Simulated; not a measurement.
# Lu4K4S8Se, r2SCAN: a self-consistent calculation at fixed positions

Program: an electronic-structure code (development build), plane waves with its own PAW datasets. The cell is a crystal's, with a point defect. It was generated, and needn't be a real material.

## Input

Lengths are in Å, energies in eV and positions fractional. Keys for the starting density, mixing and convergence are left out.

```yaml
crystal:
  lattice:
    - [8.58594, -0.066518, 0.125972]
    - [-4.350576, 6.767748, 0.183762]
    - [2.253164, 1.368784, 7.55145]
  atoms:
    - { symbol: Lu, position: [0.997897, 0.247488, 0.505571] }
    - { symbol: Lu, position: [0.997128, 0.744545, 0.499453] }
    - { symbol: Lu, position: [0.496745, 0.246242, 0.504191] }
    - { symbol: Lu, position: [0.495702, 0.755544, 0.501277] }
    - { symbol: K, position: [0.996894, 0.998126, 0.989103] }
    - { symbol: K, position: [0.999341, 0.500173, 0.000395] }
    - { symbol: K, position: [0.504082, 0.995549, 0.998668] }
    - { symbol: K, position: [0.49629, 0.500057, 0.004664] }
    - { symbol: S, position: [0.268023, 0.382613, 0.699856] }
    - { symbol: S, position: [0.258322, 0.867249, 0.702219] }
    - { symbol: S, position: [0.773713, 0.397283, 0.699421] }
    - { symbol: S, position: [0.773588, 0.890228, 0.695914] }
    - { symbol: S, position: [0.23768, 0.114295, 0.299635] }
    - { symbol: S, position: [0.227701, 0.617528, 0.295068] }
    - { symbol: S, position: [0.737553, 0.116595, 0.297564] }
    - { symbol: S, position: [0.737348, 0.616038, 0.292523] }
    - { symbol: Se, position: [0.128299, 0.569163, 0.609551] }
kpoints:
  mp_grid: { grid: [3, 3, 3], shift: [0.5, 0.0, 0.0] }
magnetization:
  spin_polarized: false
scf:
  occupations: { method: fermi_dirac, width: 0.084 }
  lower_state_search: "off"
hamiltonian:
  pseudopotentials: { kind: paw }
  xc: r2scan
basis:
  ecutwfc: 500
```

## Result

- Free energy: -77894.1907 eV per cell, -4582.0112 eV per atom (its zero depends on the PAW datasets)
- Energy extrapolated to zero smearing: -77894.1380 eV per cell
- Valence electrons: 200
- k-points at the start of the run: 14
- Spin: not polarised

Electrons near each atom are the smooth valence density's integral over a sphere (radii in Å: Lu 1.40, K 1.40, S 1.32, Se 1.40). The spheres may overlap, only waves up to 11 Å⁻¹ are summed, and the values aren't ionic charges.

| Atom | Electrons |
|---|---|
| Lu 1 | 22.94 |
| Lu 2 | 22.99 |
| Lu 3 | 22.70 |
| Lu 4 | 22.97 |
| K 5 | 7.85 |
| K 6 | 7.88 |
| K 7 | 7.84 |
| K 8 | 7.84 |
| S 9 | 5.44 |
| S 10 | 5.51 |
| S 11 | 5.51 |
| S 12 | 5.41 |
| S 13 | 5.37 |
| S 14 | 5.44 |
| S 15 | 5.38 |
| S 16 | 5.35 |
| Se 17 | 15.89 |

Long-wave Fourier components of the smooth valence density, as its integral over the cell times exp(-iG·r), in electrons:

| h k l | d, Å | Re | Im |
|---|---|---|---|
| 0 0 1 | 7.462 | -85.0 | 11.1 |
| 1 -1 0 | 7.213 | -15.7 | 5.57 |
| 1 0 0 | 6.708 | 11.1 | -10.6 |
| 0 1 0 | 6.577 | -12.7 | 6.96 |
| 1 0 1 | 6.226 | -1.25 | 15.8 |
| 1 -1 1 | 5.620 | 7.75 | -11.2 |
| 0 1 1 | 5.571 | 6.02 | -12.2 |
| 1 -1 -1 | 4.839 | 15.3 | 4.21 |
| 0 1 -1 | 4.475 | 11.0 | 3.17 |
| 1 0 -1 | 4.281 | -13.5 | 1.26 |
| 2 -1 1 | 4.158 | -5.61 | -11.7 |
| 2 -1 0 | 4.090 | -4.10 | 11.5 |
| 1 -2 0 | 4.001 | 12.6 | 5.47 |
| 1 0 2 | 3.913 | -7.35 | -9.55 |

This state isn't known to be the ground state.
